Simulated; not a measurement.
# Sb2I6, PBE: a self-consistent calculation at fixed positions

Program: an electronic-structure code (development build), plane waves with its own PAW datasets. The cell is strained, with displaced atoms. It was generated, and needn't be a real material.

## Input

Lengths are in Å, energies in eV and positions fractional. Keys for the starting density, mixing and convergence are left out.

```yaml
crystal:
  lattice:
    - [3.750202, 6.50972, -0.00525]
    - [-3.750076, 6.509647, 0.0057]
    - [-0.01024, -4.339547, 7.020226]
  atoms:
    - { symbol: Sb, position: [0.178788, 0.202446, 0.535379] }
    - { symbol: Sb, position: [0.807075, 0.822164, 0.442907] }
    - { symbol: I, position: [0.452903, 0.087767, 0.236652] }
    - { symbol: I, position: [0.727911, 0.41939, 0.221693] }
    - { symbol: I, position: [0.081498, 0.744194, 0.243633] }
    - { symbol: I, position: [0.598069, 0.924238, 0.792877] }
    - { symbol: I, position: [0.271264, 0.586904, 0.763149] }
    - { symbol: I, position: [0.906593, 0.260453, 0.750982] }
kpoints:
  mp_grid: { grid: [3, 3, 3], shift: [0.0, 0.5, 0.0] }
magnetization:
  spin_polarized: false
scf:
  occupations: { method: fermi_dirac }
  lower_state_search: "off"
hamiltonian:
  pseudopotentials: { kind: paw }
  xc: pbe
basis:
  ecutwfc: 420
```

## Result

- Free energy: -58048.6895 eV per cell, -7256.0862 eV per atom (its zero depends on the PAW datasets)
- Energy extrapolated to zero smearing: -58048.6894 eV per cell
- Valence electrons: 132
- k-points at the start of the run: 14
- Spin: not polarised

Electrons near each atom are the smooth valence density's integral over a sphere (radii in Å: Sb 1.40, I 1.40). The spheres may overlap, only waves up to 11 Å⁻¹ are summed, and the values aren't ionic charges.

| Atom | Electrons |
|---|---|
| Sb 1 | 12.74 |
| Sb 2 | 12.85 |
| I 3 | 15.06 |
| I 4 | 15.03 |
| I 5 | 15.05 |
| I 6 | 15.01 |
| I 7 | 15.04 |
| I 8 | 15.01 |

Long-wave Fourier components of the smooth valence density, as its integral over the cell times exp(-iG·r), in electrons:

| h k l | d, Å | Re | Im |
|---|---|---|---|
| 0 0 1 | 7.020 | -15.2 | -1.91 |
| 1 1 -1 | 6.219 | 5.08 | -2.27 |
| 0 1 0 | 6.215 | 7.99 | -1.12 |
| 1 0 0 | 6.206 | 4.95 | 5.67 |
| 1 1 0 | 5.537 | -14.2 | 6.20 |
| 1 0 -1 | 5.537 | -20.8 | 1.48 |
| 0 1 -1 | 5.524 | -14.3 | 3.28 |
| 0 1 1 | 4.096 | -0.28 | 0.72 |
| 1 1 -2 | 4.094 | -4.04 | 1.75 |
| 1 0 1 | 4.086 | -5.07 | 3.91 |
| 2 1 -1 | 3.756 | -10.9 | 0.62 |
| 1 2 -1 | 3.756 | -18.5 | -0.23 |
| 1 -1 0 | 3.750 | -15.5 | 3.22 |
| 1 0 -2 | 3.539 | 17.2 | -0.73 |

This state isn't known to be the ground state.
